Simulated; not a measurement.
# La6Sb2O6, a composed functional: a self-consistent calculation at fixed positions

Program: an electronic-structure code (development build), plane waves with its own PAW datasets. The cell is strained, with displaced atoms. It was generated, and needn't be a real material.

## Input

Lengths are in Å, energies in eV and positions fractional. Keys for the starting density, mixing and convergence are left out.

```yaml
crystal:
  lattice:
    - [0.001667, 4.135588, 0.079539]
    - [6.923783, -2.06498, 0.018936]
    - [-1.119507, 1.857297, -10.802332]
  atoms:
    - { symbol: La, position: [0.616447, 0.790364, 0.557902] }
    - { symbol: La, position: [0.395714, 0.210011, 0.437539] }
    - { symbol: La, position: [0.611224, 0.358759, 0.102187] }
    - { symbol: La, position: [0.350747, 0.654631, 0.899602] }
    - { symbol: La, position: [0.162505, 0.095591, 0.792411] }
    - { symbol: La, position: [0.855272, 0.897137, 0.20752] }
    - { symbol: Sb, position: [0.114849, 0.563518, 0.323541] }
    - { symbol: Sb, position: [0.861572, 0.443108, 0.683168] }
    - { symbol: O, position: [0.189212, 0.964638, 0.582023] }
    - { symbol: O, position: [0.833441, 0.031035, 0.413632] }
    - { symbol: O, position: [0.431718, 0.087199, 0.204877] }
    - { symbol: O, position: [0.559258, 0.917654, 0.802056] }
    - { symbol: O, position: [0.165159, 0.313168, 0.994374] }
    - { symbol: O, position: [0.841839, 0.69867, 0.017933] }
kpoints:
  mp_grid: { grid: [5, 3, 2], shift: [0.5, 0.0, 0.5] }
magnetization:
  spin_polarized: false
scf:
  occupations: { method: fermi_dirac }
  lower_state_search: "off"
hamiltonian:
  pseudopotentials: { kind: paw }
  xc:
    exchange: { pbe: { weight: 1.0, kappa: 0.95, mu: 0.1241 } }
    correlation: pbe
basis:
  ecutwfc: 420
```

## Result

- Free energy: -53095.0360 eV per cell, -3792.5026 eV per atom (its zero depends on the PAW datasets)
- Energy extrapolated to zero smearing: -53095.0347 eV per cell
- Valence electrons: 132
- k-points at the start of the run: 15
- Spin: not polarised

Electrons near each atom are the smooth valence density's integral over a sphere (radii in Å: La 1.40, Sb 1.40, O 0.95). The spheres may overlap, only waves up to 11 Å⁻¹ are summed, and the values aren't ionic charges.

| Atom | Electrons |
|---|---|
| La 1 | 8.21 |
| La 2 | 8.20 |
| La 3 | 8.31 |
| La 4 | 8.30 |
| La 5 | 8.23 |
| La 6 | 8.28 |
| Sb 7 | 13.20 |
| Sb 8 | 13.18 |
| O 9 | 5.66 |
| O 10 | 5.67 |
| O 11 | 5.64 |
| O 12 | 5.67 |
| O 13 | 5.62 |
| O 14 | 5.63 |

Long-wave Fourier components of the smooth valence density, as its integral over the cell times exp(-iG·r), in electrons:

| h k l | d, Å | Re | Im |
|---|---|---|---|
| 0 0 1 | 10.826 | -4.45 | -0.80 |
| 0 1 0 | 6.882 | 0.06 | 1.43 |
| 0 1 -1 | 6.124 | -7.07 | -0.10 |
| 0 1 1 | 5.536 | -9.93 | 0.09 |
| 0 0 2 | 5.413 | -6.39 | 0.62 |
| 0 1 -2 | 4.505 | 2.21 | -0.27 |
| 0 1 2 | 4.042 | -4.96 | 1.47 |
| 1 0 0 | 3.939 | 5.44 | -0.56 |
| 1 -1 0 | 3.901 | -3.25 | -3.64 |
| 1 -1 1 | 3.894 | 5.05 | -0.99 |
| 1 0 1 | 3.844 | -5.23 | -2.42 |
| 0 0 3 | 3.609 | 6.25 | -2.00 |
| 1 0 -1 | 3.574 | -2.67 | 0.11 |
| 1 -1 -1 | 3.481 | 9.02 | 2.32 |

This state isn't known to be the ground state.
